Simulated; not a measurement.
# TlH, PBE: a self-consistent calculation at fixed positions

Program: an electronic-structure code (development build), plane waves with its own PAW datasets. The cell is a known structure type with other elements put in, at an estimated volume. It was generated, and needn't be a real material.

## Input

Lengths are in Å, energies in eV and positions fractional. Keys for the starting density, mixing and convergence are left out.

```yaml
crystal:
  lattice:
    - [0.0, 2.761042, 2.761042]
    - [2.761042, 0.0, 2.761042]
    - [2.761042, 2.761042, 0.0]
  atoms:
    - { symbol: Tl, position: [0.0, 0.0, 0.0] }
    - { symbol: H, position: [0.5, 0.5, 0.5] }
kpoints:
  mp_grid: { grid: [6, 6, 6], shift: [0.0, 0.0, 0.0] }
magnetization:
  spin_polarized: false
scf:
  occupations: { method: gaussian, width: 0.169 }
  lower_state_search: "off"
hamiltonian:
  pseudopotentials: { kind: paw }
  xc: pbe
basis:
  ecutwfc: 420
```

## Result

- Free energy: -11459.1079 eV per cell, -5729.5540 eV per atom (its zero depends on the PAW datasets)
- Energy extrapolated to zero smearing: -11459.1077 eV per cell
- Valence electrons: 14
- k-points at the start of the run: 16
- Spin: not polarised

Electrons near each atom are the smooth valence density's integral over a sphere (radii in Å: Tl 1.40, H 0.66). The spheres may overlap, only waves up to 11 Å⁻¹ are summed, and the values aren't ionic charges.

| Atom | Electrons |
|---|---|
| Tl 1 | 11.15 |
| H 2 | 0.54 |

Long-wave Fourier components of the smooth valence density, as its integral over the cell times exp(-iG·r), in electrons:

| h k l | d, Å | Re | Im |
|---|---|---|---|
| 0 0 1 | 3.188 | 6.58 | 0.00 |
| 0 1 0 | 3.188 | 6.58 | 0.00 |
| 1 0 0 | 3.188 | 6.58 | 0.00 |
| 1 1 1 | 3.188 | 6.58 | 0.00 |
| 0 1 1 | 2.761 | 6.99 | 0.00 |
| 1 0 1 | 2.761 | 6.99 | 0.00 |
| 1 1 0 | 2.761 | 6.99 | 0.00 |
| 0 1 -1 | 1.952 | 4.03 | 0.00 |
| 1 0 -1 | 1.952 | 4.03 | 0.00 |
| 1 1 2 | 1.952 | 4.03 | 0.00 |
| 1 2 1 | 1.952 | 4.03 | 0.00 |
| 1 -1 0 | 1.952 | 4.03 | 0.00 |
| 2 1 1 | 1.952 | 4.03 | 0.00 |
| 0 1 2 | 1.665 | 2.28 | 0.00 |

This state isn't known to be the ground state.
